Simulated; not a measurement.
# H2O4In2, a composed functional: a self-consistent calculation at fixed positions

Program: an electronic-structure code (development build), plane waves with its own PAW datasets. The cell is strained, with displaced atoms. It was generated, and needn't be a real material.

## Input

Lengths are in Å, energies in eV and positions fractional. Keys for the starting density, mixing and convergence are left out.

```yaml
crystal:
  lattice:
    - [5.135538, -0.018851, -0.006686]
    - [-0.016342, 4.461513, 0.016734]
    - [-0.004157, 0.012, 3.205321]
  atoms:
    - { symbol: H, position: [0.523171, 0.212186, 0.006632] }
    - { symbol: H, position: [0.017076, 0.790832, 0.509753] }
    - { symbol: O, position: [0.632503, 0.027754, 0.000736] }
    - { symbol: O, position: [0.147979, 0.983719, 0.527166] }
    - { symbol: O, position: [0.366539, 0.481828, 0.024233] }
    - { symbol: O, position: [0.862246, 0.52282, 0.482095] }
    - { symbol: In, position: [0.999301, 0.260571, 0.991719] }
    - { symbol: In, position: [0.509885, 0.731962, 0.506981] }
kpoints:
  mp_grid: { grid: [4, 4, 6], shift: [0.0, 0.5, 0.0] }
magnetization:
  spin_polarized: false
scf:
  occupations: { method: fermi_dirac, width: 0.0292 }
  lower_state_search: "off"
hamiltonian:
  pseudopotentials: { kind: paw }
  xc:
    exchange: { pbe: { weight: 1.0, kappa: 1.281, mu: 0.2588 } }
    correlation: pbesol
basis:
  ecutwfc: 420
```

## Result

- Free energy: -13620.5853 eV per cell, -1702.5732 eV per atom (its zero depends on the PAW datasets)
- Energy extrapolated to zero smearing: -13620.5853 eV per cell
- Valence electrons: 52
- k-points at the start of the run: 48
- Spin: not polarised

Electrons near each atom are the smooth valence density's integral over a sphere (radii in Å: H 0.66, O 0.95, In 1.40). The spheres may overlap, only waves up to 11 Å⁻¹ are summed, and the values aren't ionic charges.

| Atom | Electrons |
|---|---|
| H 1 | 1.05 |
| H 2 | 0.88 |
| O 3 | 5.95 |
| O 4 | 5.87 |
| O 5 | 5.81 |
| O 6 | 5.82 |
| In 7 | 11.81 |
| In 8 | 11.88 |

Long-wave Fourier components of the smooth valence density, as the integral over the cell of the density times exp(-iG·r), in electrons:

| h k l | d, Å | Re | Im |
|---|---|---|---|
| 1 0 0 | 5.135 | -0.52 | 0.44 |
| 0 1 0 | 4.461 | -1.51 | -0.27 |
| 1 -1 0 | 3.380 | 0.40 | 13.2 |
| 1 1 0 | 3.356 | -0.04 | -14.0 |
| 0 0 1 | 3.205 | 0.06 | 0.29 |
| 1 0 -1 | 2.722 | 1.49 | -0.84 |
| 1 0 1 | 2.716 | 2.40 | 0.50 |
| 0 1 1 | 2.612 | 0.26 | -14.6 |
| 0 1 -1 | 2.594 | 0.41 | -17.9 |
| 2 0 0 | 2.568 | 11.3 | -0.86 |
| 1 -1 -1 | 2.334 | -1.79 | 10.9 |
| 1 1 1 | 2.322 | 0.83 | 11.7 |
| 1 -1 1 | 2.317 | -1.75 | 11.1 |
| 1 1 -1 | 2.313 | -1.61 | 10.8 |

This state isn't known to be the ground state.
